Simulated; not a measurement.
# Li2Ca2N2, PBE0: a self-consistent calculation at fixed positions

Program: an electronic-structure code (development build), plane waves with its own PAW datasets. The cell is a known structure type with other elements put in, at an estimated volume, with no exact symmetry. It was generated, and needn't be a real material. It carries a charge of -2 e.

## Input

Lengths are in Å, energies in eV and positions fractional. Keys for the starting density, mixing and convergence are left out.

```yaml
crystal:
  lattice:
    - [3.5061834, 0.01829542, 0.0002669]
    - [0.01829542, 3.53346387, -0.03295894]
    - [0.00056503, -0.06977639, 7.5051284]
  atoms:
    - { symbol: Li, position: [0.008942, 0.492939, 0.085606] }
    - { symbol: Li, position: [0.520022, 0.973705, 0.930019] }
    - { symbol: Ca, position: [0.991509, 0.475817, 0.644439] }
    - { symbol: Ca, position: [0.510353, 0.993355, 0.361428] }
    - { symbol: "N", position: [0.005069, 0.52287, 0.342516] }
    - { symbol: "N", position: [0.489124, 0.00569, 0.672994] }
kpoints:
  mp_grid: { grid: [3, 3, 2], shift: [0, 0, 0] }
magnetization:
  spin_polarized: false
scf:
  occupations: { method: fermi_dirac }
hamiltonian:
  pseudopotentials: { kind: paw }
  xc: pbe0
total_charge: -2
basis:
  ecutwfc: 420
```

## Result

The hybrid ran on the mesh above. Its free energy and density were then corrected to a 5×5×3 mesh, by adding the change that a PBE run showed between the two meshes.

- Free energy: -4802.8302 eV per cell, -800.4717 eV per atom (its zero depends on the PAW datasets)
- Valence electrons: 38
- k-points at the start of the run: 10
- Spin: not polarised

Electrons near each atom are the smooth valence density's integral over a sphere (radii in Å: Li 1.40, Ca 1.40, N 1.02). The spheres may overlap, only waves up to 11 Å⁻¹ are summed, and the values aren't ionic charges.

| Atom | Electrons |
|---|---|
| Li 1 | 3.23 |
| Li 2 | 3.22 |
| Ca 3 | 8.86 |
| Ca 4 | 8.84 |
| N 5 | 4.90 |
| N 6 | 4.88 |

Long-wave Fourier components of the smooth valence density, as the integral over the cell of the density times exp(-iG·r), in electrons:

| h k l | d, Å | Re | Im |
|---|---|---|---|
| 0 0 1 | 7.504 | -11.4 | 0.22 |
| 0 0 2 | 3.752 | -4.44 | 0.25 |
| 0 1 0 | 3.533 | 0.08 | -0.01 |
| 1 0 0 | 3.506 | 0.02 | 0.49 |
| 0 1 -1 | 3.220 | -1.15 | 1.24 |
| 1 0 1 | 3.177 | -0.22 | 0.73 |
| 1 0 -1 | 3.176 | -0.26 | -0.98 |
| 0 1 1 | 3.174 | 1.47 | -0.48 |
| 0 1 -2 | 2.596 | 1.78 | -6.95 |
| 1 0 2 | 2.562 | -0.50 | -6.99 |
| 1 0 -2 | 2.561 | 0.26 | 7.25 |
| 0 1 2 | 2.549 | -1.59 | 7.25 |
| 1 1 0 | 2.502 | -18.7 | -0.46 |
| 0 0 3 | 2.501 | 14.8 | -1.40 |

This state isn't known to be the ground state.
